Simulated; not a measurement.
# B6K2H6, PBE: a self-consistent calculation at fixed positions

Program: an electronic-structure code (development build), plane waves with its own PAW datasets. The cell is disordered. It was generated, and needn't be a real material.

## Input

Lengths are in Å, energies in eV and positions fractional. Keys for the starting density, mixing and convergence are left out.

```yaml
crystal:
  lattice:
    - [5.176708, 0.46351, -0.58804]
    - [-0.477468, 5.770968, 0.466833]
    - [-0.650347, -0.335101, 6.472674]
  atoms:
    - { symbol: B, position: [0.021418, 0.259985, 0.438229] }
    - { symbol: B, position: [0.786943, 0.480229, 0.568857] }
    - { symbol: B, position: [0.5345, 0.055345, 0.574397] }
    - { symbol: B, position: [0.51411, 0.688774, 0.671566] }
    - { symbol: B, position: [0.872327, 0.047915, 0.179584] }
    - { symbol: B, position: [0.774364, 0.309045, 0.870118] }
    - { symbol: K, position: [0.406983, 0.359875, 0.16732] }
    - { symbol: K, position: [0.062051, 0.871499, 0.8163] }
    - { symbol: H, position: [0.222824, 0.510334, 0.631872] }
    - { symbol: H, position: [0.236705, 0.270793, 0.691165] }
    - { symbol: H, position: [0.611406, 0.778947, 0.139746] }
    - { symbol: H, position: [0.321674, 0.863323, 0.332518] }
    - { symbol: H, position: [0.691935, 0.707772, 0.360874] }
    - { symbol: H, position: [0.462544, 0.158608, 0.816628] }
kpoints:
  mp_grid: { grid: [4, 3, 3], shift: [0.5, 0.0, 0.5] }
magnetization:
  spin_polarized: false
scf:
  occupations: { method: fermi_dirac }
  lower_state_search: "off"
hamiltonian:
  pseudopotentials: { kind: paw }
  xc: pbe
basis:
  ecutwfc: 420
```

## Result

- Free energy: -4085.7748 eV per cell, -291.8411 eV per atom (its zero depends on the PAW datasets)
- Energy extrapolated to zero smearing: -4085.7024 eV per cell
- Valence electrons: 42
- k-points at the start of the run: 18
- Spin: not polarised

Electrons near each atom are the smooth valence density's integral over a sphere (radii in Å: B 1.15, K 1.40, H 0.66). The spheres may overlap, only waves up to 11 Å⁻¹ are summed, and the values aren't ionic charges.

| Atom | Electrons |
|---|---|
| B 1 | 2.22 |
| B 2 | 2.30 |
| B 3 | 2.09 |
| B 4 | 2.20 |
| B 5 | 2.08 |
| B 6 | 2.14 |
| K 7 | 7.87 |
| K 8 | 7.89 |
| H 9 | 0.53 |
| H 10 | 0.54 |
| H 11 | 0.51 |
| H 12 | 0.49 |
| H 13 | 0.49 |
| H 14 | 0.57 |

Long-wave Fourier components of the smooth valence density, as its integral over the cell times exp(-iG·r), in electrons:

| h k l | d, Å | Re | Im |
|---|---|---|---|
| 0 0 1 | 6.357 | 0.64 | 3.43 |
| 0 1 0 | 5.805 | 0.65 | -3.68 |
| 1 0 0 | 5.108 | -1.08 | -1.47 |
| 1 0 -1 | 4.480 | 1.01 | -8.32 |
| 0 1 1 | 4.369 | -5.37 | 3.55 |
| 0 1 -1 | 4.209 | 8.08 | -4.75 |
| 1 1 0 | 3.846 | 5.56 | 3.75 |
| 1 -1 0 | 3.824 | 6.33 | -4.09 |
| 1 0 1 | 3.620 | 0.08 | 4.52 |
| 1 -1 -1 | 3.584 | -1.03 | 1.39 |
| 1 1 -1 | 3.511 | 2.47 | 3.10 |
| 0 0 2 | 3.179 | -6.92 | -2.63 |
| 1 1 1 | 3.107 | 6.94 | 8.65 |
| 1 -1 1 | 3.037 | 8.16 | -7.21 |

This state isn't known to be the ground state.
